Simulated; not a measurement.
# Sn4Ir4Ce4, a composed functional: a self-consistent calculation at fixed positions

Program: an electronic-structure code (development build), plane waves with its own PAW datasets. The cell is a slab in vacuum. It was generated, and needn't be a real material.

## Input

Lengths are in Å, energies in eV and positions fractional. Keys for the starting density, mixing and convergence are left out.

```yaml
crystal:
  lattice:
    - [8.05933, 0.0, 0.0]
    - [-0.008065, 7.622111, 0.0]
    - [0.0, 0.0, 19.57531262]
  atoms:
    - { symbol: Sn, position: [0.403797, 0.303412, 0.4342204] }
    - { symbol: Sn, position: [0.911705, 0.216523, 0.55960168] }
    - { symbol: Sn, position: [0.075904, 0.812891, 0.43895951] }
    - { symbol: Sn, position: [0.586904, 0.701355, 0.55174112] }
    - { symbol: Ir, position: [0.113852, 0.236913, 0.43632861] }
    - { symbol: Ir, position: [0.582862, 0.321429, 0.55512902] }
    - { symbol: Ir, position: [0.394289, 0.702038, 0.43612057] }
    - { symbol: Ir, position: [0.902657, 0.816461, 0.5657796] }
    - { symbol: Ce, position: [0.704984, 0.005011, 0.44297373] }
    - { symbol: Ce, position: [0.194562, 0.517041, 0.55014609] }
    - { symbol: Ce, position: [0.792399, 0.482439, 0.43847041] }
    - { symbol: Ce, position: [0.305285, 0.0267, 0.55047751] }
kpoints:
  mp_grid: { grid: [3, 3, 1], shift: [0.0, 0.0, 0.0] }
magnetization:
  spin_polarized: false
scf:
  occupations: { method: fermi_dirac, width: 0.0135 }
  lower_state_search: "off"
hamiltonian:
  pseudopotentials: { kind: paw }
  xc: { exchange: pbe, correlation: pbe }
efield:
  axis: 3
  dipole_correction: true
basis:
  ecutwfc: 420
```

## Result

- Free energy: -98136.9419 eV per cell, -8178.0785 eV per atom (its zero depends on the PAW datasets)
- Energy extrapolated to zero smearing: -98136.9338 eV per cell
- Valence electrons: 172
- k-points at the start of the run: 5
- Spin: not polarised

Electrons near each atom are the smooth valence density's integral over a sphere (radii in Å: Sn 1.40, Ir 1.40, Ce 1.40). The spheres may overlap, only waves up to 11 Å⁻¹ are summed, and the values aren't ionic charges.

| Atom | Electrons |
|---|---|
| Sn 1 | 12.47 |
| Sn 2 | 12.25 |
| Sn 3 | 12.26 |
| Sn 4 | 12.31 |
| Ir 5 | 15.87 |
| Ir 6 | 15.76 |
| Ir 7 | 15.74 |
| Ir 8 | 15.69 |
| Ce 9 | 9.27 |
| Ce 10 | 9.28 |
| Ce 11 | 9.28 |
| Ce 12 | 9.27 |

Long-wave Fourier components of the smooth valence density, as its integral over the cell times exp(-iG·r), in electrons:

| h k l | d, Å | Re | Im |
|---|---|---|---|
| 0 0 1 | 19.575 | -157 | -3.14 |
| 0 0 2 | 9.788 | 118 | 4.77 |
| 1 0 0 | 8.059 | -0.64 | -2.49 |
| 0 1 0 | 7.622 | -4.30 | -3.08 |
| 1 0 1 | 7.452 | -10.1 | 3.44 |
| 1 0 -1 | 7.452 | 12.1 | 1.07 |
| 0 1 1 | 7.103 | 2.74 | 4.18 |
| 0 1 -1 | 7.103 | 5.26 | 1.46 |
| 0 0 3 | 6.525 | -64.4 | -4.13 |
| 1 0 2 | 6.222 | 18.0 | -3.29 |
| 1 0 -2 | 6.222 | -21.7 | 0.09 |
| 0 1 2 | 6.014 | -1.19 | -4.28 |
| 0 1 -2 | 6.014 | -5.19 | 0.01 |
| 1 -1 0 | 5.541 | 18.8 | 1.38 |

This state isn't known to be the ground state.
